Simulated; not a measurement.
# Bi2O4BrTb, PBE +U: a self-consistent calculation at fixed positions

Program: an electronic-structure code (development build), plane waves with its own PAW datasets. The cell is a known structure type with other elements put in, at an estimated volume. It was generated, and needn't be a real material.

## Input

Lengths are in Å, energies in eV and positions fractional. Keys for the starting density, mixing and convergence are left out.

```yaml
crystal:
  lattice:
    - [3.915911, 0.0, 0.0]
    - [0.0, 3.915911, 0.0]
    - [0.0, 0.0, 9.274899]
  atoms:
    - { symbol: Bi, position: [0.5, 0.5, 0.7285] }
    - { symbol: Bi, position: [0.5, 0.5, 0.2715] }
    - { symbol: O, position: [0.5, 0.0, 0.85] }
    - { symbol: O, position: [0.0, 0.5, 0.85] }
    - { symbol: O, position: [0.5, 0.0, 0.15] }
    - { symbol: O, position: [0.0, 0.5, 0.15] }
    - { symbol: Br, position: [0.0, 0.0, 0.5] }
    - { symbol: Tb, position: [0.0, 0.0, 0.0], spin: 6.0 }
kpoints:
  mp_grid: { grid: [5, 5, 2], shift: [0.0, 0.0, 0.0] }
magnetization:
  spin_polarized: true
scf:
  occupations: { method: methfessel_paxton, width: 0.1819 }
hamiltonian:
  pseudopotentials: { kind: paw }
  xc: pbe
  hubbard:
    projectors: all-electron-ortho-atomic
    sites:
      - { species: Tb, l: f, u_eff: 6.35 }
      - { species: O, l: p, u_eff: 0.0 }
    v: [{ species: [Tb, O], l: [f, p], v: 0.76, r_cut: 2.882 }]
basis:
  ecutwfc: 420
```

## Result

- Free energy: -39795.0678 eV per cell, -4974.3835 eV per atom (its zero depends on the PAW datasets)
- Energy extrapolated to zero smearing: -39795.0678 eV per cell
- Valence electrons: 80
- k-points at the start of the run: 26 (the crystal's symmetry wasn't imposed)
- Spin: collinear
- Total spin moment of the cell: about 6.0 μB

Electrons near each atom are the smooth valence density's integral over a sphere (radii in Å: Bi 1.40, O 0.95, Br 1.40, Tb 1.40). The spheres may overlap, only waves up to 11 Å⁻¹ are summed, and the values aren't ionic charges. The spin moments are the program's own, from other spheres that don't overlap.

| Atom | Electrons | Spin moment, μB |
|---|---|---|
| Bi 1 | 12.69 | 0.00 |
| Bi 2 | 12.69 | 0.00 |
| O 3 | 5.68 | -0.01 |
| O 4 | 5.68 | -0.01 |
| O 5 | 5.68 | -0.01 |
| O 6 | 5.68 | -0.01 |
| Br 7 | 6.07 | 0.00 |
| Tb 8 | 16.72 | 5.91 |

Long-wave Fourier components of the smooth valence density, as its integral over the cell times exp(-iG·r), in electrons:

| h k l | d, Å | Re | Im |
|---|---|---|---|
| 0 0 1 | 9.275 | 21.4 | 0.00 |
| 0 0 2 | 4.637 | -8.07 | 0.00 |
| 0 1 0 | 3.916 | -1.69 | 0.00 |
| 1 0 0 | 3.916 | -1.69 | 0.00 |
| 0 1 1 | 3.608 | 11.8 | 0.00 |
| 0 1 -1 | 3.608 | 11.8 | 0.00 |
| 1 0 1 | 3.608 | 11.8 | 0.00 |
| 1 0 -1 | 3.608 | 11.8 | 0.00 |
| 0 0 3 | 3.092 | -2.42 | 0.00 |
| 0 1 2 | 2.992 | 29.4 | 0.00 |
| 0 1 -2 | 2.992 | 29.4 | 0.00 |
| 1 0 2 | 2.992 | 29.4 | 0.00 |
| 1 0 -2 | 2.992 | 29.4 | 0.00 |
| 1 1 0 | 2.769 | 10.4 | 0.00 |

This state isn't known to be the ground state. An open f shell has many self-consistent states, and a run often ends in a higher one.
